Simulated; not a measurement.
# Er2Ag4, PBE +U: a self-consistent calculation at fixed positions

Program: an electronic-structure code (development build), plane waves with its own PAW datasets. The cell matches entry 1509791 of the Crystallography Open Database, at 1.050 times its volume per atom.

## Input

Lengths are in Å, energies in eV and positions fractional. Keys for the starting density, mixing and convergence are left out.

```yaml
crystal:
  lattice:
    - [0.0, 3.72808396, 0.0]
    - [1.86404198, -1.86404198, 4.65451485]
    - [-3.72808396, 0.0, 9.3090297]
  atoms:
    - { symbol: Er, position: [0.0, 0.0, 0.0], spin: 3.0 }
    - { symbol: Er, position: [0.5, 0.0, 0.5], spin: -3.0 }
    - { symbol: Ag, position: [0.1665, 0.333, 0.1665], spin: 0.0 }
    - { symbol: Ag, position: [0.6665, 0.333, 0.6665], spin: 0.0 }
    - { symbol: Ag, position: [0.3335, 0.667, 0.3335], spin: 0.0 }
    - { symbol: Ag, position: [0.8335, 0.667, 0.8335], spin: 0.0 }
kpoints:
  mp_grid: { grid: [6, 5, 3], shift: [0.5, 0.0, 0.5] }
magnetization:
  spin_polarized: true
scf:
  occupations: { method: fermi_dirac }
hamiltonian:
  pseudopotentials: { kind: paw }
  xc: pbe
  hubbard:
    projectors: all-electron-ortho-atomic
    sites: [{ species: Er, l: f, u_eff: 4.46 }]
basis:
  ecutwfc: 420
```

## Result

- Free energy: -54537.3616 eV per cell, -9089.5603 eV per atom (its zero depends on the PAW datasets)
- Energy extrapolated to zero smearing: -54537.2706 eV per cell
- Valence electrons: 120
- k-points at the start of the run: 45
- Spin: collinear
- Total spin moment of the cell: about 0.0 μB

Electrons near each atom are the smooth valence density's integral over a sphere (radii in Å: Er 1.40, Ag 1.40). The spheres may overlap, only waves up to 11 Å⁻¹ are summed, and the values aren't ionic charges. The spin moments are the program's own, from other spheres that don't overlap.

| Atom | Electrons | Spin moment, μB |
|---|---|---|
| Er 1 | 19.86 | 2.76 |
| Er 2 | 19.86 | -2.76 |
| Ag 3 | 18.09 | 0.00 |
| Ag 4 | 18.09 | 0.00 |
| Ag 5 | 18.09 | 0.00 |
| Ag 6 | 18.09 | 0.00 |

Long-wave Fourier components of the smooth valence density, as its integral over the cell times exp(-iG·r), in electrons:

| h k l | d, Å | Re | Im |
|---|---|---|---|
| 0 1 2 | 4.654 | 3.88 | 0.00 |
| 0 0 2 | 3.461 | 3.65 | 0.00 |
| 0 1 0 | 3.461 | 3.65 | 0.00 |
| 1 0 1 | 3.461 | 3.65 | 0.00 |
| 1 -1 -1 | 3.461 | 3.65 | 0.00 |
| 1 0 -1 | 2.636 | 71.6 | 0.00 |
| 1 -1 1 | 2.636 | 71.6 | 0.00 |
| 0 1 4 | 2.385 | 65.4 | 0.00 |
| 0 2 2 | 2.385 | 65.4 | 0.00 |
| 1 1 3 | 2.385 | 65.3 | 0.00 |
| 1 -2 -3 | 2.385 | 65.3 | 0.00 |
| 0 2 4 | 2.327 | 3.96 | 0.00 |
| 1 0 3 | 2.294 | 3.75 | 0.00 |
| 1 1 1 | 2.294 | 3.74 | 0.00 |

This state isn't known to be the ground state. An open f shell has many self-consistent states, and a run often ends in a higher one.
